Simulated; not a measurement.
# IrHg2I6, PBE0: a self-consistent calculation at fixed positions

Program: an electronic-structure code (development build), plane waves with its own PAW datasets. The cell is a known structure type with other elements put in, then strained and with its atoms displaced. It was generated, and needn't be a real material.

## Input

Lengths are in Å, energies in eV and positions fractional. Keys for the starting density, mixing and convergence are left out.

```yaml
crystal:
  lattice:
    - [-4.562631, 4.261067, 4.511103]
    - [4.710073, -4.239001, 4.633045]
    - [4.444232, 4.120602, -4.489641]
  atoms:
    - { symbol: Ir, position: [0.995663, 0.99819, 0.002003] }
    - { symbol: Hg, position: [0.754966, 0.252614, 0.500615] }
    - { symbol: Hg, position: [0.250527, 0.748978, 0.500961] }
    - { symbol: I, position: [0.793892, 0.787512, 0.581052] }
    - { symbol: I, position: [0.793424, 0.205332, 0.994287] }
    - { symbol: I, position: [0.208423, 0.209016, 0.424016] }
    - { symbol: I, position: [0.207553, 0.799811, 0.998402] }
    - { symbol: I, position: [0.649754, 0.644977, 0.997047] }
    - { symbol: I, position: [0.35768, 0.350486, 0.001211] }
kpoints:
  mp_grid: { grid: [2, 2, 2], shift: [0, 0, 0] }
magnetization:
  spin_polarized: false
scf:
  occupations: { method: fermi_dirac, width: 0.0438 }
hamiltonian:
  pseudopotentials: { kind: paw }
  xc: pbe0
total_charge: 1
basis:
  ecutwfc: 420
```

## Result

The hybrid ran on the mesh above. Its free energy and density were then corrected to a 3×3×3 mesh, by adding the change that a PBE run showed between the two meshes.

- Free energy: -84665.1211 eV per cell, -9407.2357 eV per atom (its zero depends on the PAW datasets)
- Valence electrons: 158
- k-points at the start of the run: 8
- Spin: not polarised

Electrons near each atom are the smooth valence density's integral over a sphere (radii in Å: Ir 1.40, Hg 1.40, I 1.40). The spheres may overlap, only waves up to 11 Å⁻¹ are summed, and the values aren't ionic charges.

| Atom | Electrons |
|---|---|
| Ir 1 | 15.88 |
| Hg 2 | 18.29 |
| Hg 3 | 18.30 |
| I 4 | 14.99 |
| I 5 | 14.99 |
| I 6 | 14.98 |
| I 7 | 14.99 |
| I 8 | 14.97 |
| I 9 | 14.98 |

Long-wave Fourier components of the smooth valence density, as its integral over the cell times exp(-iG·r), in electrons:

| h k l | d, Å | Re | Im |
|---|---|---|---|
| 0 1 0 | 6.572 | 12.7 | -0.13 |
| 1 0 -1 | 6.365 | 11.5 | 0.95 |
| 1 -1 0 | 6.264 | 13.6 | -1.30 |
| 1 0 0 | 6.194 | 13.0 | 0.72 |
| 0 1 -1 | 6.160 | 13.2 | 0.07 |
| 0 0 1 | 6.097 | 12.4 | 1.23 |
| 1 -1 -1 | 4.574 | 26.0 | -0.72 |
| 1 1 -1 | 4.570 | 26.5 | 0.75 |
| 1 -1 1 | 4.190 | 25.2 | -1.32 |
| 1 -2 0 | 3.747 | -14.7 | 0.11 |
| 0 2 -1 | 3.724 | 37.7 | 2.10 |
| 1 1 0 | 3.702 | 37.2 | -0.66 |
| 0 1 1 | 3.682 | -11.0 | -0.18 |
| 2 -1 -1 | 3.677 | -14.8 | 1.76 |

This state isn't known to be the ground state.
